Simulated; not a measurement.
# Se6Ga4, a composed functional: a self-consistent calculation at fixed positions

Program: an electronic-structure code (development build), plane waves with its own PAW datasets. The cell is a slab in vacuum. It was generated, and needn't be a real material.

## Input

Lengths are in Å, energies in eV and positions fractional. Keys for the starting density, mixing and convergence are left out.

```yaml
crystal:
  lattice:
    - [7.109004, 0.0, 0.0]
    - [3.750375, -6.289084, 0.0]
    - [0.0, 0.0, 21.80918367]
  atoms:
    - { symbol: Se, position: [0.851615, 0.844623, 0.48555993] }
    - { symbol: Se, position: [0.56576, 0.463843, 0.54771653] }
    - { symbol: Ga, position: [0.350724, 0.251217, 0.60002596] }
    - { symbol: Ga, position: [0.853632, 0.80679, 0.61025593] }
    - { symbol: Ga, position: [0.916525, 0.256655, 0.59453533] }
    - { symbol: Ga, position: [0.067882, 0.416589, 0.44123934] }
    - { symbol: Se, position: [0.901161, 0.28542, 0.38974407] }
    - { symbol: Se, position: [0.395339, 0.741844, 0.39366606] }
    - { symbol: Se, position: [0.360433, 0.297655, 0.4090922] }
    - { symbol: Se, position: [0.206059, 0.099914, 0.54136637] }
kpoints:
  mp_grid: { grid: [3, 3, 1], shift: [0.0, 0.0, 0.0] }
magnetization:
  spin_polarized: false
scf:
  occupations: { method: fermi_dirac }
  lower_state_search: "off"
hamiltonian:
  pseudopotentials: { kind: paw }
  xc: { exchange: { b88: 0.86, slater: 0.14 }, correlation: vwn5 }
efield:
  axis: 3
  dipole_correction: true
basis:
  ecutwfc: 420
```

## Result

- Free energy: -48238.1073 eV per cell, -4823.8107 eV per atom (its zero depends on the PAW datasets)
- Energy extrapolated to zero smearing: -48237.9364 eV per cell
- Valence electrons: 148
- k-points at the start of the run: 5
- Spin: not polarised

Electrons near each atom are the smooth valence density's integral over a sphere (radii in Å: Se 1.40, Ga 1.40). The spheres may overlap, only waves up to 11 Å⁻¹ are summed, and the values aren't ionic charges.

| Atom | Electrons |
|---|---|
| Se 1 | 14.73 |
| Se 2 | 14.80 |
| Ga 3 | 11.86 |
| Ga 4 | 11.56 |
| Ga 5 | 12.18 |
| Ga 6 | 12.79 |
| Se 7 | 14.86 |
| Se 8 | 14.48 |
| Se 9 | 15.23 |
| Se 10 | 15.28 |

Long-wave Fourier components of the smooth valence density, as its integral over the cell times exp(-iG·r), in electrons:

| h k l | d, Å | Re | Im |
|---|---|---|---|
| 0 0 1 | 21.809 | -127 | -2.95 |
| 0 0 2 | 10.905 | 74.3 | 3.38 |
| 0 0 3 | 7.270 | -11.9 | -0.22 |
| 0 1 0 | 6.289 | -9.13 | -31.4 |
| 1 1 0 | 6.271 | -10.1 | -9.34 |
| 1 0 0 | 6.106 | 11.1 | -7.04 |
| 0 1 1 | 6.043 | 8.43 | 35.1 |
| 0 1 -1 | 6.043 | 6.42 | 17.6 |
| 1 1 1 | 6.027 | 1.25 | 3.06 |
| 1 1 -1 | 6.027 | 17.7 | 11.0 |
| 1 0 1 | 5.880 | -18.4 | 9.11 |
| 1 0 -1 | 5.880 | -1.47 | 3.10 |
| 0 0 4 | 5.452 | -36.0 | -5.42 |
| 0 1 2 | 5.448 | -5.81 | -26.9 |

This state isn't known to be the ground state.
